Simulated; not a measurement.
# Li2GePd, LDA with spin-orbit coupling: a self-consistent calculation at fixed positions

Program: an electronic-structure code (development build), plane waves with its own PAW datasets. The cell is a known structure type with other elements put in, at an estimated volume. It was generated, and needn't be a real material.

## Input

Lengths are in Å, energies in eV and positions fractional. Keys for the starting density, mixing and convergence are left out.

```yaml
crystal:
  lattice:
    - [0.0, 3.05023525, 3.05023525]
    - [3.05023525, 0.0, 3.05023525]
    - [3.05023525, 3.05023525, 0.0]
  atoms:
    - { symbol: Li, position: [0.25, 0.25, 0.25] }
    - { symbol: Li, position: [0.5, 0.5, 0.5] }
    - { symbol: Ge, position: [0.0, 0.0, 0.0] }
    - { symbol: Pd, position: [0.75, 0.75, 0.75], spin: 1, spin_axis: [0.70711, 0.70711, 0.0] }
kpoints:
  mp_grid: { grid: [5, 5, 5], shift: [0.0, 0.0, 0.0] }
magnetization:
  noncollinear: true
  spin_orbit: true
scf:
  occupations: { method: gaussian, width: 0.0595 }
hamiltonian:
  pseudopotentials: { kind: paw_fr }
  xc: lda
basis:
  ecutwfc: 420
```

## Result

- Free energy: -11467.9332 eV per cell, -2866.9833 eV per atom (its zero depends on the PAW datasets)
- Energy extrapolated to zero smearing: -11467.9309 eV per cell
- Valence electrons: 38
- k-points at the start of the run: 45
- Spin: spinor wavefunctions, with every site's spin moment under 0.01 μB

Electrons near each atom are the smooth valence density's integral over a sphere (radii in Å: Li 1.40, Ge 1.40, Pd 1.40). The spheres may overlap, only waves up to 11 Å⁻¹ are summed, and the values aren't ionic charges.

| Atom | Electrons |
|---|---|
| Li 1 | 2.95 |
| Li 2 | 2.92 |
| Ge 3 | 12.92 |
| Pd 4 | 17.40 |

Long-wave Fourier components of the smooth valence density, as the integral over the cell of the density times exp(-iG·r), in electrons:

| h k l | d, Å | Re | Im |
|---|---|---|---|
| 0 0 1 | 3.522 | 8.46 | 11.0 |
| 0 1 0 | 3.522 | 8.46 | 11.0 |
| 1 0 0 | 3.522 | 8.46 | 11.0 |
| 1 1 1 | 3.522 | 8.46 | -11.0 |
| 0 1 1 | 3.050 | -2.03 | 0.00 |
| 1 0 1 | 3.050 | -2.03 | 0.00 |
| 1 1 0 | 3.050 | -2.03 | 0.00 |
| 0 1 -1 | 2.157 | 19.0 | 0.00 |
| 1 0 -1 | 2.157 | 19.0 | 0.00 |
| 1 1 2 | 2.157 | 19.0 | 0.00 |
| 1 2 1 | 2.157 | 19.0 | 0.00 |
| 1 -1 0 | 2.157 | 19.0 | 0.00 |
| 2 1 1 | 2.157 | 19.0 | 0.00 |
| 0 1 2 | 1.839 | 5.36 | -4.99 |

This state isn't known to be the ground state.
